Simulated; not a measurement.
# La2Si4Al2, HSE06: a self-consistent calculation at fixed positions

Program: an electronic-structure code (development build), plane waves with its own PAW datasets. The cell is strained, with displaced atoms. It was generated, and needn't be a real material.

## Input

Lengths are in Å, energies in eV and positions fractional. Keys for the starting density, mixing and convergence are left out.

```yaml
crystal:
  lattice:
    - [2.145345, 3.686798, 0.020906]
    - [-2.109512, 3.66611, -0.009255]
    - [0.082211, 0.018336, 11.513138]
  atoms:
    - { symbol: La, position: [0.006644, 0.99962, 0.185481] }
    - { symbol: La, position: [2.4e-05, 0.994121, 0.810386] }
    - { symbol: Si, position: [0.342911, 0.351116, 0.996794] }
    - { symbol: Si, position: [0.65712, 0.668262, 0.002976] }
    - { symbol: Si, position: [0.329942, 0.329017, 0.358813] }
    - { symbol: Si, position: [0.672878, 0.668738, 0.641242] }
    - { symbol: Al, position: [0.340754, 0.327315, 0.581283] }
    - { symbol: Al, position: [0.664419, 0.666463, 0.417551] }
kpoints:
  mp_grid: { grid: [3, 3, 1], shift: [0, 0, 0] }
magnetization:
  spin_polarized: false
scf:
  occupations: { method: gaussian, width: 0.1261 }
hamiltonian:
  pseudopotentials: { kind: paw }
  xc: hse06
basis:
  ecutwfc: 420
```

## Result

The hybrid ran on the mesh above. Its free energy and density were then corrected to a 5×5×2 mesh, by adding the change that a PBE run showed between the two meshes.

- Free energy: -16134.3601 eV per cell, -2016.7950 eV per atom (its zero depends on the PAW datasets)
- Valence electrons: 44
- k-points at the start of the run: 5
- Spin: not polarised

Electrons near each atom are the smooth valence density's integral over a sphere (radii in Å: La 1.40, Si 1.40, Al 1.40). The spheres may overlap, only waves up to 11 Å⁻¹ are summed, and the values aren't ionic charges.

| Atom | Electrons |
|---|---|
| La 1 | 8.17 |
| La 2 | 8.16 |
| Si 3 | 3.41 |
| Si 4 | 3.41 |
| Si 5 | 3.45 |
| Si 6 | 3.46 |
| Al 7 | 2.09 |
| Al 8 | 2.09 |

Long-wave Fourier components of the smooth valence density, as the integral over the cell of the density times exp(-iG·r), in electrons:

| h k l | d, Å | Re | Im |
|---|---|---|---|
| 0 0 1 | 11.512 | 5.79 | 0.09 |
| 0 0 2 | 5.756 | -4.79 | -0.27 |
| 0 0 3 | 3.837 | -3.46 | -0.41 |
| 1 0 0 | 3.698 | 6.06 | -0.20 |
| 1 1 0 | 3.676 | 6.42 | 0.08 |
| 0 1 0 | 3.667 | 6.11 | 0.30 |
| 1 0 1 | 3.535 | 2.19 | -0.04 |
| 1 0 -1 | 3.507 | 5.55 | -0.17 |
| 1 1 1 | 3.505 | 5.44 | 0.12 |
| 0 1 -1 | 3.505 | 5.41 | 0.17 |
| 1 1 -1 | 3.499 | 3.44 | 0.02 |
| 0 1 1 | 3.483 | 2.16 | 0.25 |
| 1 0 2 | 3.131 | -6.06 | -0.05 |
| 0 1 -2 | 3.108 | -8.50 | 0.12 |

This state isn't known to be the ground state.
